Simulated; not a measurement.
# Ni2B2Nb2Ga2Ca2N2, PBE: a self-consistent calculation at fixed positions

Program: an electronic-structure code (development build), plane waves with its own PAW datasets. The cell is a stack of two films. It was generated, and needn't be a real material.

## Input

Lengths are in Å, energies in eV and positions fractional. Keys for the starting density, mixing and convergence are left out.

```yaml
crystal:
  lattice:
    - [3.433067, 0.018751, 0.022573]
    - [-0.018332, -3.39867, 0.039076]
    - [0.101515, -0.179749, 16.02422]
  atoms:
    - { symbol: Ni, position: [0.337945, 0.335238, 0.365856] }
    - { symbol: Ni, position: [0.282614, 0.747914, 0.038025] }
    - { symbol: B, position: [0.358052, 0.270924, 0.225284] }
    - { symbol: B, position: [0.391238, 0.775537, 0.153534] }
    - { symbol: Nb, position: [0.83889, 0.229667, 0.128645] }
    - { symbol: Nb, position: [0.918892, 0.689264, 0.285042] }
    - { symbol: Ga, position: [0.766463, 0.382605, 0.741444] }
    - { symbol: Ga, position: [0.227484, 0.854217, 0.634196] }
    - { symbol: Ca, position: [0.805041, 0.322809, 0.499729] }
    - { symbol: Ca, position: [0.259153, 0.810179, 0.881241] }
    - { symbol: "N", position: [0.641469, 0.32123, 0.871256] }
    - { symbol: "N", position: [0.209652, 0.842641, 0.531789] }
kpoints:
  mp_grid: { grid: [5, 5, 2], shift: [0.0, 0.0, 0.5] }
magnetization:
  spin_polarized: false
scf:
  occupations: { method: fermi_dirac }
  lower_state_search: "off"
hamiltonian:
  pseudopotentials: { kind: paw }
  xc: pbe
basis:
  ecutwfc: 420
```

## Result

- Free energy: -33062.8427 eV per cell, -2755.2369 eV per atom (its zero depends on the PAW datasets)
- Energy extrapolated to zero smearing: -33062.7088 eV per cell
- Valence electrons: 124
- k-points at the start of the run: 25
- Spin: not polarised

Electrons near each atom are the smooth valence density's integral over a sphere (radii in Å: Ni 1.38, B 1.15, Nb 1.40, Ga 1.40, Ca 1.40, N 1.02). The spheres may overlap, only waves up to 11 Å⁻¹ are summed, and the values aren't ionic charges.

| Atom | Electrons |
|---|---|
| Ni 1 | 17.71 |
| Ni 2 | 17.66 |
| B 3 | 2.98 |
| B 4 | 3.06 |
| Nb 5 | 11.49 |
| Nb 6 | 11.36 |
| Ga 7 | 11.85 |
| Ga 8 | 12.74 |
| Ca 9 | 8.74 |
| Ca 10 | 8.87 |
| N 11 | 4.71 |
| N 12 | 5.01 |

Long-wave Fourier components of the smooth valence density, as its integral over the cell times exp(-iG·r), in electrons:

| h k l | d, Å | Re | Im |
|---|---|---|---|
| 0 0 1 | 16.020 | 0.35 | -10.8 |
| 0 0 2 | 8.010 | -0.91 | -2.27 |
| 0 0 3 | 5.340 | 11.7 | -10.1 |
| 0 0 4 | 4.005 | -10.3 | -17.1 |
| 1 0 0 | 3.433 | 0.79 | -19.5 |
| 0 1 0 | 3.398 | -10.7 | 2.62 |
| 1 0 1 | 3.366 | -9.16 | -2.35 |
| 1 0 -1 | 3.348 | 2.58 | -0.64 |
| 0 1 1 | 3.339 | -2.14 | 21.2 |
| 0 1 -1 | 3.309 | 9.76 | 9.85 |
| 0 0 5 | 3.204 | -11.4 | -0.30 |
| 1 0 2 | 3.170 | -1.97 | -29.3 |
| 0 1 2 | 3.154 | 23.9 | -1.81 |
| 1 0 -2 | 3.140 | -6.68 | -9.03 |

This state isn't known to be the ground state.
